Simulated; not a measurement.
# Fe2PrGe2, PBEsol with spin-orbit coupling: a self-consistent calculation at fixed positions

Program: an electronic-structure code (development build), plane waves with its own PAW datasets. The cell is a known structure type with other elements put in, at an estimated volume. It was generated, and needn't be a real material.

## Input

Lengths are in Å, energies in eV and positions fractional. Keys for the starting density, mixing and convergence are left out.

```yaml
crystal:
  lattice:
    - [0.0, 4.176229, 0.0]
    - [4.176229, 0.0, 0.0]
    - [2.088115, 2.088115, -4.909004]
  atoms:
    - { symbol: Fe, position: [0.75, 0.25, 0.5], spin: 4, spin_axis: [0.3645, 0.3645, -0.8569] }
    - { symbol: Fe, position: [0.25, 0.75, 0.5], spin: -4, spin_axis: [0.3645, 0.3645, -0.8569] }
    - { symbol: Pr, position: [0.0, 0.0, 0.0], spin: 2, spin_axis: [0.3645, 0.3645, -0.8569] }
    - { symbol: Ge, position: [0.375, 0.375, 0.25] }
    - { symbol: Ge, position: [0.625, 0.625, 0.75] }
kpoints:
  mp_grid: { grid: [5, 5, 4], shift: [0.0, 0.0, 0.0] }
magnetization:
  noncollinear: true
  spin_orbit: true
scf:
  occupations: { method: fermi_dirac }
hamiltonian:
  pseudopotentials: { kind: paw_fr }
  xc: pbesol
basis:
  ecutwfc: 420
```

## Result

- Free energy: -24255.4876 eV per cell, -4851.0975 eV per atom (its zero depends on the PAW datasets)
- Energy extrapolated to zero smearing: -24255.3258 eV per cell
- Valence electrons: 73
- k-points at the start of the run: 60
- Spin: spinor wavefunctions
- Total spin moment of the cell: about (0.1, 0.1, -1.8) μB

Electrons near each atom are the smooth valence density's integral over a sphere (radii in Å: Fe 1.40, Pr 1.40, Ge 1.40). The spheres may overlap, only waves up to 11 Å⁻¹ are summed, and the values aren't ionic charges. The spin moments are the program's own, under a smooth weight round each atom that overlaps its neighbours', so an atom can show some of a neighbour's spin and they needn't add up to the total.

| Atom | Electrons | Spin moment (x, y, z), μB |
|---|---|---|
| Fe 1 | 15.85 | 0.08, 0.08, -1.24 |
| Fe 2 | 15.84 | -0.06, -0.06, 1.47 |
| Pr 3 | 10.43 | 0.03, 0.03, -1.74 |
| Ge 4 | 13.38 | 0.00, 0.00, 0.00 |
| Ge 5 | 13.38 | 0.00, 0.00, 0.00 |

Long-wave Fourier components of the smooth valence density, as its integral over the cell times exp(-iG·r), in electrons:

| h k l | d, Å | Re | Im |
|---|---|---|---|
| 0 0 1 | 4.909 | -18.8 | 0.00 |
| 0 1 1 | 3.843 | -7.97 | 0.00 |
| 1 0 1 | 3.843 | -7.97 | 0.00 |
| 0 1 0 | 3.843 | -7.97 | 0.00 |
| 1 0 0 | 3.843 | -7.97 | 0.00 |
| 1 -1 0 | 2.953 | 1.92 | 0.00 |
| 1 1 1 | 2.953 | 1.92 | 0.00 |
| 0 1 2 | 2.576 | 16.8 | 0.00 |
| 1 0 2 | 2.576 | 16.8 | 0.00 |
| 0 1 -1 | 2.576 | 16.8 | 0.01 |
| 1 0 -1 | 2.576 | 16.8 | -0.01 |
| 1 1 2 | 2.530 | 24.6 | 0.00 |
| 1 -1 1 | 2.530 | 24.6 | 0.00 |
| 1 -1 -1 | 2.530 | 24.6 | 0.00 |

A later search on this cell and these settings reached a state 2.3 meV per atom lower, so the state above isn't the ground state. An open f shell has many self-consistent states, and a run often ends in a higher one.
